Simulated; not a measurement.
# Cl9Mn3Cs3, r2SCAN: a self-consistent calculation at fixed positions

Program: an electronic-structure code (development build), plane waves with its own PAW datasets. The cell is a slab in vacuum. It was generated, and needn't be a real material.

## Input

Lengths are in Å, energies in eV and positions fractional. Keys for the starting density, mixing and convergence are left out.

```yaml
crystal:
  lattice:
    - [10.430558, 0.0, 0.0]
    - [-2.704628, -6.911768, 0.0]
    - [0.0, 0.0, 13.476534]
  atoms:
    - { symbol: Cl, position: [0.449406, 0.29347, 0.282935] }
    - { symbol: Cl, position: [0.469985, 0.064113, 0.05566] }
    - { symbol: Cl, position: [0.422197, 0.785723, 0.271019] }
    - { symbol: Cl, position: [0.092222, 0.597623, 0.37338] }
    - { symbol: Cl, position: [0.115187, 0.373333, 0.157622] }
    - { symbol: Cl, position: [0.047562, 0.12135, 0.367301] }
    - { symbol: Mn, position: [0.256995, 0.463383, 0.316902] }
    - { symbol: Mn, position: [0.941316, 0.295173, 0.278562] }
    - { symbol: Cs, position: [0.117431, 0.884616, 0.171497] }
    - { symbol: Cl, position: [0.773551, 0.977534, 0.19518] }
    - { symbol: Cl, position: [0.723282, 0.204418, 0.400937] }
    - { symbol: Cl, position: [0.762282, 0.427894, 0.18506] }
    - { symbol: Cs, position: [0.478834, 0.533128, 0.047837] }
    - { symbol: Mn, position: [0.579509, 0.111147, 0.232595] }
    - { symbol: Cs, position: [0.746904, 0.724157, 0.404613] }
kpoints:
  mp_grid: { grid: [2, 3, 1], shift: [0.5, 0.5, 0.0] }
magnetization:
  spin_polarized: false
scf:
  occupations: { method: fermi_dirac }
  lower_state_search: "off"
hamiltonian:
  pseudopotentials: { kind: paw }
  xc: r2scan
basis:
  ecutwfc: 500
```

## Result

- Free energy: -38536.7450 eV per cell, -2569.1163 eV per atom (its zero depends on the PAW datasets)
- Energy extrapolated to zero smearing: -38536.4504 eV per cell
- Valence electrons: 135
- k-points at the start of the run: 3
- Spin: not polarised

Electrons near each atom are the smooth valence density's integral over a sphere (radii in Å: Cl 1.28, Mn 1.40, Cs 1.40). The spheres may overlap, only waves up to 11 Å⁻¹ are summed, and the values aren't ionic charges.

| Atom | Electrons |
|---|---|
| Cl 1 | 6.23 |
| Cl 2 | 6.18 |
| Cl 3 | 6.24 |
| Cl 4 | 6.22 |
| Cl 5 | 6.24 |
| Cl 6 | 6.24 |
| Mn 7 | 13.92 |
| Mn 8 | 14.10 |
| Cs 9 | 6.67 |
| Cl 10 | 6.20 |
| Cl 11 | 6.18 |
| Cl 12 | 6.19 |
| Cs 13 | 6.67 |
| Mn 14 | 14.02 |
| Cs 15 | 6.67 |

Long-wave Fourier components of the smooth valence density, as its integral over the cell times exp(-iG·r), in electrons:

| h k l | d, Å | Re | Im |
|---|---|---|---|
| 0 0 1 | 13.476 | -3.99 | -105 |
| 1 0 0 | 9.713 | -3.42 | 2.63 |
| 1 0 1 | 7.880 | -14.5 | -5.09 |
| 1 0 -1 | 7.880 | -16.7 | -1.21 |
| 1 -1 0 | 6.955 | -18.5 | 21.8 |
| 0 1 0 | 6.912 | -6.25 | -27.8 |
| 0 0 2 | 6.738 | -47.9 | 12.8 |
| 1 -1 1 | 6.180 | 19.5 | 9.64 |
| 1 -1 -1 | 6.180 | -21.2 | -28.6 |
| 0 1 1 | 6.150 | -19.6 | 4.88 |
| 0 1 -1 | 6.150 | 32.2 | -3.35 |
| 1 0 2 | 5.537 | -1.40 | 11.5 |
| 1 0 -2 | 5.537 | -9.74 | -9.86 |
| 2 -1 0 | 4.902 | 14.3 | 4.62 |

This state isn't known to be the ground state.
